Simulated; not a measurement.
# Cu4P4Li8, r2SCAN: a self-consistent calculation at fixed positions

Program: an electronic-structure code (development build), plane waves with its own PAW datasets. The cell is a slab in vacuum. It was generated, and needn't be a real material.

## Input

Lengths are in Å, energies in eV and positions fractional. Keys for the starting density, mixing and convergence are left out.

```yaml
crystal:
  lattice:
    - [7.807441, 0.0, 0.0]
    - [-0.010957, 3.967157, 0.0]
    - [0.0, 0.0, 22.91275694]
  atoms:
    - { symbol: Cu, position: [0.255692, 0.895991, 0.3720044] }
    - { symbol: Cu, position: [0.253149, 0.398266, 0.52518078] }
    - { symbol: Cu, position: [0.755774, 0.9429, 0.37097238] }
    - { symbol: Cu, position: [0.748443, 0.419847, 0.5242283] }
    - { symbol: P, position: [0.256216, 0.445347, 0.41983778] }
    - { symbol: P, position: [0.260453, 0.935916, 0.57415477] }
    - { symbol: P, position: [0.758395, 0.894209, 0.47663218] }
    - { symbol: P, position: [0.771206, 0.389779, 0.62484696] }
    - { symbol: Li, position: [0.597317, 0.427957, 0.42508297] }
    - { symbol: Li, position: [0.582453, 0.912234, 0.58556719] }
    - { symbol: Li, position: [0.07123, 0.885616, 0.46708667] }
    - { symbol: Li, position: [0.068009, 0.41048, 0.62501781] }
    - { symbol: Li, position: [0.917873, 0.388264, 0.43000029] }
    - { symbol: Li, position: [0.917618, 0.919138, 0.57832298] }
    - { symbol: Li, position: [0.394525, 0.910499, 0.48027192] }
    - { symbol: Li, position: [0.415621, 0.385254, 0.62902762] }
kpoints:
  mp_grid: { grid: [3, 5, 1], shift: [0.0, 0.0, 0.0] }
magnetization:
  spin_polarized: false
scf:
  occupations: { method: fermi_dirac }
  lower_state_search: "off"
hamiltonian:
  pseudopotentials: { kind: paw }
  xc: r2scan
efield:
  axis: 3
  dipole_correction: true
basis:
  ecutwfc: 500
```

## Result

- Free energy: -31206.6336 eV per cell, -1950.4146 eV per atom (its zero depends on the PAW datasets)
- Energy extrapolated to zero smearing: -31206.5644 eV per cell
- Valence electrons: 120
- k-points at the start of the run: 8
- Spin: not polarised

Electrons near each atom are the smooth valence density's integral over a sphere (radii in Å: Cu 1.40, P 1.39, Li 1.40). The spheres may overlap, only waves up to 11 Å⁻¹ are summed, and the values aren't ionic charges.

| Atom | Electrons |
|---|---|
| Cu 1 | 18.51 |
| Cu 2 | 18.81 |
| Cu 3 | 18.19 |
| Cu 4 | 18.87 |
| P 5 | 4.76 |
| P 6 | 4.74 |
| P 7 | 4.75 |
| P 8 | 4.45 |
| Li 9 | 2.81 |
| Li 10 | 2.81 |
| Li 11 | 2.90 |
| Li 12 | 2.76 |
| Li 13 | 2.86 |
| Li 14 | 2.92 |
| Li 15 | 3.01 |
| Li 16 | 2.61 |

Long-wave Fourier components of the smooth valence density, as the integral over the cell of the density times exp(-iG·r), in electrons:

| h k l | d, Å | Re | Im |
|---|---|---|---|
| 0 0 1 | 22.913 | -101 | -15.3 |
| 0 0 2 | 11.456 | 55.3 | 18.4 |
| 1 0 0 | 7.807 | 0.44 | 0.42 |
| 0 0 3 | 7.638 | -9.03 | -5.12 |
| 1 0 1 | 7.390 | -1.62 | -0.04 |
| 1 0 -1 | 7.390 | 0.96 | -0.02 |
| 1 0 2 | 6.452 | 1.59 | -0.41 |
| 1 0 -2 | 6.452 | -1.47 | -0.76 |
| 0 0 4 | 5.728 | -14.6 | -17.9 |
| 1 0 3 | 5.460 | -0.32 | -0.06 |
| 1 0 -3 | 5.460 | 0.75 | 1.00 |
| 1 0 4 | 4.619 | -1.35 | 1.53 |
| 1 0 -4 | 4.619 | 0.53 | -0.37 |
| 0 0 5 | 4.583 | 9.05 | 37.8 |

This state isn't known to be the ground state.
